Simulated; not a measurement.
# Ta6Te4Rb2, r2SCAN: a self-consistent calculation at fixed positions

Program: an electronic-structure code (development build), plane waves with its own PAW datasets. The cell is a known structure type with other elements put in, at an estimated volume. It was generated, and needn't be a real material.

## Input

Lengths are in Å, energies in eV and positions fractional. Keys for the starting density, mixing and convergence are left out.

```yaml
crystal:
  lattice:
    - [0.0, 4.56699, 0.0]
    - [8.677973, -2.283495, 0.0]
    - [3.548087, 0.0, -8.342566]
  atoms:
    - { symbol: Ta, position: [0.6925, 0.385, 0.542] }
    - { symbol: Ta, position: [0.3075, 0.615, 0.458] }
    - { symbol: Te, position: [0.5204, 0.0408, 0.7735] }
    - { symbol: Te, position: [0.4796, 0.9592, 0.2265] }
    - { symbol: Te, position: [0.2018, 0.4036, 0.2991] }
    - { symbol: Te, position: [0.7982, 0.5964, 0.7009] }
    - { symbol: Ta, position: [0.0622, 0.1244, 0.5922] }
    - { symbol: Ta, position: [0.9378, 0.8756, 0.4078] }
    - { symbol: Rb, position: [0.1347, 0.2694, 0.9535] }
    - { symbol: Rb, position: [0.8653, 0.7306, 0.0465] }
    - { symbol: Ta, position: [0.5878, 0.1756, 0.3745] }
    - { symbol: Ta, position: [0.4122, 0.8244, 0.6255] }
kpoints:
  mp_grid: { grid: [4, 3, 2], shift: [0.5, 0.0, 0.0] }
magnetization:
  spin_polarized: false
scf:
  occupations: { method: fermi_dirac, width: 0.097 }
  lower_state_search: "off"
hamiltonian:
  pseudopotentials: { kind: paw }
  xc: r2scan
basis:
  ecutwfc: 500
```

## Result

- Free energy: -94200.0692 eV per cell, -7850.0058 eV per atom (its zero depends on the PAW datasets)
- Energy extrapolated to zero smearing: -94199.9146 eV per cell
- Valence electrons: 160
- k-points at the start of the run: 12
- Spin: not polarised

Electrons near each atom are the smooth valence density's integral over a sphere (radii in Å: Ta 1.40, Te 1.40, Rb 1.40). The spheres may overlap, only waves up to 11 Å⁻¹ are summed, and the values aren't ionic charges.

| Atom | Electrons |
|---|---|
| Ta 1 | 11.18 |
| Ta 2 | 11.18 |
| Te 3 | 14.36 |
| Te 4 | 14.36 |
| Te 5 | 14.27 |
| Te 6 | 14.27 |
| Ta 7 | 11.16 |
| Ta 8 | 11.16 |
| Rb 9 | 7.48 |
| Rb 10 | 7.48 |
| Ta 11 | 11.23 |
| Ta 12 | 11.23 |

Long-wave Fourier components of the smooth valence density, as its integral over the cell times exp(-iG·r), in electrons:

| h k l | d, Å | Re | Im |
|---|---|---|---|
| 0 0 1 | 8.343 | -48.6 | 0.00 |
| 0 1 0 | 7.986 | 12.0 | 0.00 |
| 0 1 1 | 7.392 | -0.54 | 0.00 |
| 0 1 -1 | 4.891 | 9.94 | 0.00 |
| 0 1 2 | 4.488 | 0.77 | 0.00 |
| 1 0 0 | 4.391 | -14.1 | 0.00 |
| 1 -1 0 | 4.391 | -14.1 | 0.00 |
| 0 2 1 | 4.320 | 21.9 | 0.00 |
| 0 0 2 | 4.171 | -9.54 | 0.00 |
| 1 0 1 | 4.070 | -11.2 | 0.00 |
| 1 -1 -1 | 4.070 | -11.2 | 0.00 |
| 0 2 0 | 3.993 | 9.51 | 0.00 |
| 1 0 -1 | 3.724 | 19.2 | 0.00 |
| 1 -1 1 | 3.724 | 19.2 | 0.00 |

This state isn't known to be the ground state.
